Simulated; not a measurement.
# GaSb, r2SCAN: a self-consistent calculation at fixed positions

Program: an electronic-structure code (development build), plane waves with its own PAW datasets. The cell is strained, with displaced atoms. It was generated, and needn't be a real material.

## Input

Lengths are in Å, energies in eV and positions fractional. Keys for the starting density, mixing and convergence are left out.

```yaml
crystal:
  lattice:
    - [0.008291, 3.172521, 3.212138]
    - [3.183138, 0.035723, 3.184706]
    - [3.192237, 3.154189, 0.026623]
  atoms:
    - { symbol: Ga, position: [0.934184, 0.054312, 0.050515] }
    - { symbol: Sb, position: [0.312633, 0.281603, 0.194539] }
kpoints:
  mp_grid: { grid: [5, 5, 5], shift: [0.0, 0.0, 0.0] }
magnetization:
  spin_polarized: false
scf:
  occupations: { method: fermi_dirac }
  lower_state_search: "off"
hamiltonian:
  pseudopotentials: { kind: paw }
  xc: r2scan
basis:
  ecutwfc: 500
```

## Result

- Free energy: -10288.7010 eV per cell, -5144.3505 eV per atom (its zero depends on the PAW datasets)
- Energy extrapolated to zero smearing: -10288.6915 eV per cell
- Valence electrons: 28
- k-points at the start of the run: 63
- Spin: not polarised

Electrons near each atom are the smooth valence density's integral over a sphere (radii in Å: Ga 1.40, Sb 1.40). The spheres may overlap, only waves up to 11 Å⁻¹ are summed, and the values aren't ionic charges.

| Atom | Electrons |
|---|---|
| Ga 1 | 12.03 |
| Sb 2 | 13.20 |

Long-wave Fourier components of the smooth valence density, as its integral over the cell times exp(-iG·r), in electrons:

| h k l | d, Å | Re | Im |
|---|---|---|---|
| 1 1 1 | 3.689 | 12.2 | 7.62 |
| 1 0 0 | 3.676 | 5.19 | -5.60 |
| 0 0 1 | 3.648 | 12.9 | -12.7 |
| 0 1 0 | 3.634 | 7.35 | -13.4 |
| 1 1 0 | 3.185 | 1.58 | 5.87 |
| 0 1 1 | 3.183 | -1.83 | -7.10 |
| 1 0 1 | 3.145 | 0.02 | 1.30 |
| 2 1 1 | 2.257 | 12.8 | -2.68 |
| 1 0 -1 | 2.252 | 10.5 | 0.59 |
| 1 2 1 | 2.251 | 12.4 | -7.07 |
| 1 1 2 | 2.244 | 13.1 | -3.37 |
| 1 -1 0 | 2.231 | 11.9 | 3.85 |
| 0 1 -1 | 2.219 | 13.2 | -3.60 |
| 2 2 1 | 1.928 | 2.45 | -4.75 |

This state isn't known to be the ground state.
